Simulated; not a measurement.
# NiSbMn, a composed functional: a self-consistent calculation at fixed positions

Program: an electronic-structure code (development build), plane waves with its own PAW datasets. The cell matches entry 1538154 of the Crystallography Open Database, at 1.032 times its volume per atom.

## Input

Lengths are in Å, energies in eV and positions fractional. Keys for the starting density, mixing and convergence are left out.

```yaml
crystal:
  lattice:
    - [0.0, 2.987399, 2.987399]
    - [2.987399, 0.0, 2.987399]
    - [2.987399, 2.987399, 0.0]
  atoms:
    - { symbol: Ni, position: [0.25, 0.25, 0.25] }
    - { symbol: Sb, position: [0.5, 0.5, 0.5] }
    - { symbol: Mn, position: [0.0, 0.0, 0.0] }
kpoints:
  mp_grid: { grid: [3, 3, 3], shift: [0, 0, 0] }
magnetization:
  spin_polarized: false
scf:
  occupations: { method: methfessel_paxton, width: 0.0738 }
hamiltonian:
  pseudopotentials: { kind: paw }
  xc:
    exchange: pbe
    correlation: pbe
    exx: { coeff: 0.433, omega: 0.215 }
basis:
  ecutwfc: 420
```

## Result

The hybrid ran on the mesh above. Its free energy and density were then corrected to a 5×5×5 mesh, by adding the change that a PBE run showed between the two meshes.

- Free energy: -16222.6363 eV per cell, -5407.5454 eV per atom (its zero depends on the PAW datasets)
- Valence electrons: 48
- k-points at the start of the run: 4
- Spin: not polarised

Electrons near each atom are the smooth valence density's integral over a sphere (radii in Å: Ni 1.38, Sb 1.40, Mn 1.40). The spheres may overlap, only waves up to 11 Å⁻¹ are summed, and the values aren't ionic charges.

| Atom | Electrons |
|---|---|
| Ni 1 | 18.03 |
| Sb 2 | 13.22 |
| Mn 3 | 14.23 |

Long-wave Fourier components of the smooth valence density, as its integral over the cell times exp(-iG·r), in electrons:

| h k l | d, Å | Re | Im |
|---|---|---|---|
| 0 0 1 | 3.450 | 1.38 | -14.5 |
| 0 1 0 | 3.450 | 1.38 | -14.5 |
| 1 0 0 | 3.450 | 1.38 | -14.5 |
| 1 1 1 | 3.450 | 1.38 | 14.5 |
| 0 1 1 | 2.987 | 5.44 | 0.00 |
| 1 0 1 | 2.987 | 5.44 | 0.00 |
| 1 1 0 | 2.987 | 5.44 | 0.00 |
| 0 1 -1 | 2.112 | 25.2 | 0.00 |
| 1 0 -1 | 2.112 | 25.2 | 0.00 |
| 1 1 2 | 2.112 | 25.2 | 0.00 |
| 1 2 1 | 2.112 | 25.2 | 0.00 |
| 1 -1 0 | 2.112 | 25.2 | 0.00 |
| 2 1 1 | 2.112 | 25.2 | 0.00 |
| 0 1 2 | 1.802 | 1.60 | 9.55 |

A later search on this cell and these settings reached a state 91 meV per atom lower, so the state above isn't the ground state.
